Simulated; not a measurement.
# PbSb, r2SCAN: a self-consistent calculation at fixed positions

Program: an electronic-structure code (development build), plane waves with its own PAW datasets. The cell is a known structure type with other elements put in, at an estimated volume. It was generated, and needn't be a real material.

## Input

Lengths are in Å, energies in eV and positions fractional. Keys for the starting density, mixing and convergence are left out.

```yaml
crystal:
  lattice:
    - [3.844448, 0.0, 0.0]
    - [0.0, 3.844448, 0.0]
    - [0.0, 0.0, 3.844448]
  atoms:
    - { symbol: Pb, position: [0.0, 0.0, 0.0] }
    - { symbol: Sb, position: [0.5, 0.5, 0.5] }
kpoints:
  mp_grid: { grid: [5, 5, 5], shift: [0.0, 0.0, 0.0] }
magnetization:
  spin_polarized: false
scf:
  occupations: { method: cold, width: 0.0778 }
  lower_state_search: "off"
hamiltonian:
  pseudopotentials: { kind: paw }
  xc: r2scan
basis:
  ecutwfc: 500
```

## Result

- Free energy: -18419.7371 eV per cell, -9209.8685 eV per atom (its zero depends on the PAW datasets)
- Energy extrapolated to zero smearing: -18419.7364 eV per cell
- Valence electrons: 29
- k-points at the start of the run: 10
- Spin: not polarised

Electrons near each atom are the smooth valence density's integral over a sphere (radii in Å: Pb 1.40, Sb 1.40). The spheres may overlap, only waves up to 11 Å⁻¹ are summed, and the values aren't ionic charges.

| Atom | Electrons |
|---|---|
| Pb 1 | 11.94 |
| Sb 2 | 13.01 |

Long-wave Fourier components of the smooth valence density, as its integral over the cell times exp(-iG·r), in electrons:

| h k l | d, Å | Re | Im |
|---|---|---|---|
| 0 0 1 | 3.844 | -1.33 | 0.00 |
| 0 1 0 | 3.844 | -1.33 | 0.00 |
| 1 0 0 | 3.844 | -1.33 | 0.00 |
| 0 1 1 | 2.718 | 14.8 | 0.00 |
| 0 1 -1 | 2.718 | 14.8 | 0.00 |
| 1 0 1 | 2.718 | 14.8 | 0.00 |
| 1 0 -1 | 2.718 | 14.8 | 0.00 |
| 1 1 0 | 2.718 | 14.8 | 0.00 |
| 1 -1 0 | 2.718 | 14.8 | 0.00 |
| 1 1 1 | 2.220 | -1.47 | 0.00 |
| 1 1 -1 | 2.220 | -1.47 | 0.00 |
| 1 -1 1 | 2.220 | -1.47 | 0.00 |
| 1 -1 -1 | 2.220 | -1.47 | 0.00 |
| 0 0 2 | 1.922 | 9.49 | 0.00 |

This state isn't known to be the ground state.
